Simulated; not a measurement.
# Bi3PbFeS7, r2SCAN: a self-consistent calculation at fixed positions

Program: an electronic-structure code (development build), plane waves with its own PAW datasets. The cell is a crystal's, with a point defect. It was generated, and needn't be a real material.

## Input

Lengths are in Å, energies in eV and positions fractional. Keys for the starting density, mixing and convergence are left out.

```yaml
crystal:
  lattice:
    - [0.000292, 3.925706, -0.001485]
    - [6.311626, -1.962384, -0.002505]
    - [2.909863, 0.004501, -11.336238]
  atoms:
    - { symbol: Bi, position: [0.146788, 0.239393, 0.077213] }
    - { symbol: Bi, position: [0.832922, 0.740283, 0.936307] }
    - { symbol: Pb, position: [0.332069, 0.618597, 0.34503] }
    - { symbol: Bi, position: [0.71863, 0.373229, 0.668741] }
    - { symbol: Fe, position: [0.978658, 0.001089, 0.517183] }
    - { symbol: S, position: [0.947215, 0.960856, 0.309375] }
    - { symbol: S, position: [0.080957, 0.05583, 0.686423] }
    - { symbol: S, position: [0.254467, 0.498946, 0.852718] }
    - { symbol: S, position: [0.72357, 0.485391, 0.137844] }
    - { symbol: S, position: [0.368155, 0.72665, 0.546226] }
    - { symbol: S, position: [0.660031, 0.288396, 0.461512] }
    - { symbol: S, position: [0.455612, 0.989075, 0.012955] }
kpoints:
  mp_grid: { grid: [5, 3, 2], shift: [0.5, 0.0, 0.5] }
magnetization:
  spin_polarized: false
scf:
  occupations: { method: cold, width: 0.0134 }
  lower_state_search: "off"
hamiltonian:
  pseudopotentials: { kind: paw }
  xc: r2scan
basis:
  ecutwfc: 500
```

## Result

- Free energy: -59983.2789 eV per cell, -4998.6066 eV per atom (its zero depends on the PAW datasets)
- Energy extrapolated to zero smearing: -59983.2789 eV per cell
- Valence electrons: 117
- k-points at the start of the run: 15
- Spin: not polarised

Electrons near each atom are the smooth valence density's integral over a sphere (radii in Å: Bi 1.40, Pb 1.40, Fe 1.40, S 1.32). The spheres may overlap, only waves up to 11 Å⁻¹ are summed, and the values aren't ionic charges.

| Atom | Electrons |
|---|---|
| Bi 1 | 12.73 |
| Bi 2 | 12.71 |
| Pb 3 | 11.91 |
| Bi 4 | 12.62 |
| Fe 5 | 15.53 |
| S 6 | 5.24 |
| S 7 | 5.41 |
| S 8 | 5.30 |
| S 9 | 5.39 |
| S 10 | 5.28 |
| S 11 | 5.28 |
| S 12 | 5.37 |

Long-wave Fourier components of the smooth valence density, as its integral over the cell times exp(-iG·r), in electrons:

| h k l | d, Å | Re | Im |
|---|---|---|---|
| 0 0 1 | 11.335 | -6.73 | 1.92 |
| 0 1 0 | 6.113 | 0.09 | -1.57 |
| 0 1 1 | 6.046 | -4.81 | 0.27 |
| 0 0 2 | 5.667 | 22.6 | -5.53 |
| 0 1 -1 | 4.895 | -11.4 | 0.83 |
| 0 1 2 | 4.794 | -9.28 | -2.04 |
| 0 0 3 | 3.778 | 9.67 | 0.37 |
| 1 -1 0 | 3.738 | 20.2 | 1.97 |
| 1 0 0 | 3.738 | 14.7 | 2.58 |
| 0 1 -2 | 3.720 | 41.4 | 7.55 |
| 0 1 3 | 3.646 | -30.8 | 6.73 |
| 1 0 1 | 3.634 | -13.6 | 0.75 |
| 1 -1 -1 | 3.632 | -7.88 | -1.87 |
| 1 -1 1 | 3.473 | 15.4 | -5.83 |

This state isn't known to be the ground state.
